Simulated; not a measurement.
# PbS, r2SCAN: a self-consistent calculation at fixed positions

Program: an electronic-structure code (development build), plane waves with its own PAW datasets. The cell matches entry 9013402 of the Crystallography Open Database, at 1.008 times its volume per atom.

## Input

Lengths are in Å, energies in eV and positions fractional. Keys for the starting density, mixing and convergence are left out.

```yaml
crystal:
  lattice:
    - [0.0, 2.97233618, 2.97233618]
    - [2.97233618, 0.0, 2.97233618]
    - [2.97233618, 2.97233618, 0.0]
  atoms:
    - { symbol: Pb, position: [0.0, 0.0, 0.0] }
    - { symbol: S, position: [0.5, 0.5, 0.5] }
kpoints:
  mp_grid: { grid: [5, 5, 5], shift: [0.0, 0.0, 0.0] }
magnetization:
  spin_polarized: false
scf:
  occupations: { method: fermi_dirac }
  lower_state_search: "off"
hamiltonian:
  pseudopotentials: { kind: paw }
  xc: r2scan
basis:
  ecutwfc: 500
```

## Result

- Free energy: -12828.0092 eV per cell, -6414.0046 eV per atom (its zero depends on the PAW datasets)
- Energy extrapolated to zero smearing: -12828.0092 eV per cell
- Valence electrons: 20
- k-points at the start of the run: 10
- Spin: not polarised

Electrons near each atom are the smooth valence density's integral over a sphere (radii in Å: Pb 1.40, S 1.32). The spheres may overlap, only waves up to 11 Å⁻¹ are summed, and the values aren't ionic charges.

| Atom | Electrons |
|---|---|
| Pb 1 | 11.85 |
| S 2 | 5.27 |

Long-wave Fourier components of the smooth valence density, as its integral over the cell times exp(-iG·r), in electrons:

| h k l | d, Å | Re | Im |
|---|---|---|---|
| 0 0 1 | 3.432 | 5.17 | 0.00 |
| 0 1 0 | 3.432 | 5.17 | 0.00 |
| 1 0 0 | 3.432 | 5.17 | 0.00 |
| 1 1 1 | 3.432 | 5.17 | 0.00 |
| 0 1 1 | 2.972 | 10.0 | 0.00 |
| 1 0 1 | 2.972 | 10.0 | 0.00 |
| 1 1 0 | 2.972 | 10.0 | 0.00 |
| 0 1 -1 | 2.102 | 5.65 | 0.00 |
| 1 0 -1 | 2.102 | 5.65 | 0.00 |
| 1 1 2 | 2.102 | 5.65 | 0.00 |
| 1 2 1 | 2.102 | 5.65 | 0.00 |
| 1 -1 0 | 2.102 | 5.65 | 0.00 |
| 2 1 1 | 2.102 | 5.65 | 0.00 |
| 0 1 2 | 1.792 | 3.14 | 0.00 |

This state isn't known to be the ground state.
